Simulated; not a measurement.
# TaSe2Pb, PBE: a self-consistent calculation at fixed positions

Program: an electronic-structure code (development build), plane waves with its own PAW datasets. The cell is disordered. It was generated, and needn't be a real material.

## Input

Lengths are in Å, energies in eV and positions fractional. Keys for the starting density, mixing and convergence are left out.

```yaml
crystal:
  lattice:
    - [4.131716, 0.840554, -0.826385]
    - [0.399136, 5.188795, -0.064365]
    - [-0.359785, 0.248318, 4.728807]
  atoms:
    - { symbol: Ta, position: [0.476284, 0.613686, 0.756609] }
    - { symbol: Se, position: [0.914105, 0.454202, 0.368627] }
    - { symbol: Se, position: [0.801781, 0.026065, 0.612878] }
    - { symbol: Pb, position: [0.317012, 0.136571, 0.059016] }
kpoints:
  mp_grid: { grid: [5, 4, 4], shift: [0.5, 0.5, 0.5] }
magnetization:
  spin_polarized: false
scf:
  occupations: { method: fermi_dirac, width: 0.0259 }
  lower_state_search: "off"
hamiltonian:
  pseudopotentials: { kind: paw }
  xc: pbe
basis:
  ecutwfc: 420
```

## Result

- Free energy: -32775.0913 eV per cell, -8193.7728 eV per atom (its zero depends on the PAW datasets)
- Energy extrapolated to zero smearing: -32775.0866 eV per cell
- Valence electrons: 59
- k-points at the start of the run: 40
- Spin: not polarised

Electrons near each atom are the smooth valence density's integral over a sphere (radii in Å: Ta 1.40, Se 1.40, Pb 1.40). The spheres may overlap, only waves up to 11 Å⁻¹ are summed, and the values aren't ionic charges.

| Atom | Electrons |
|---|---|
| Ta 1 | 10.75 |
| Se 2 | 14.99 |
| Se 3 | 15.00 |
| Pb 4 | 12.05 |

Long-wave Fourier components of the smooth valence density, as the integral over the cell of the density times exp(-iG·r), in electrons:

| h k l | d, Å | Re | Im |
|---|---|---|---|
| 0 1 0 | 4.979 | 0.05 | -7.83 |
| 0 0 1 | 4.565 | -9.03 | 4.42 |
| 1 0 0 | 3.978 | 2.59 | 8.52 |
| 1 1 0 | 3.668 | -4.46 | -4.97 |
| 0 1 1 | 3.567 | -4.75 | 6.13 |
| 1 0 -1 | 3.513 | -8.87 | -8.81 |
| 0 1 -1 | 3.193 | 11.3 | -9.96 |
| 1 1 -1 | 3.133 | 4.07 | -21.5 |
| 1 -1 0 | 2.744 | -1.61 | 5.80 |
| 1 -1 -1 | 2.664 | 22.7 | -21.9 |
| 1 0 1 | 2.660 | -14.7 | -25.0 |
| 1 1 1 | 2.647 | -13.4 | 11.3 |
| 0 2 0 | 2.489 | 16.8 | -8.67 |
| 1 2 0 | 2.454 | 3.49 | 23.6 |

This state isn't known to be the ground state.
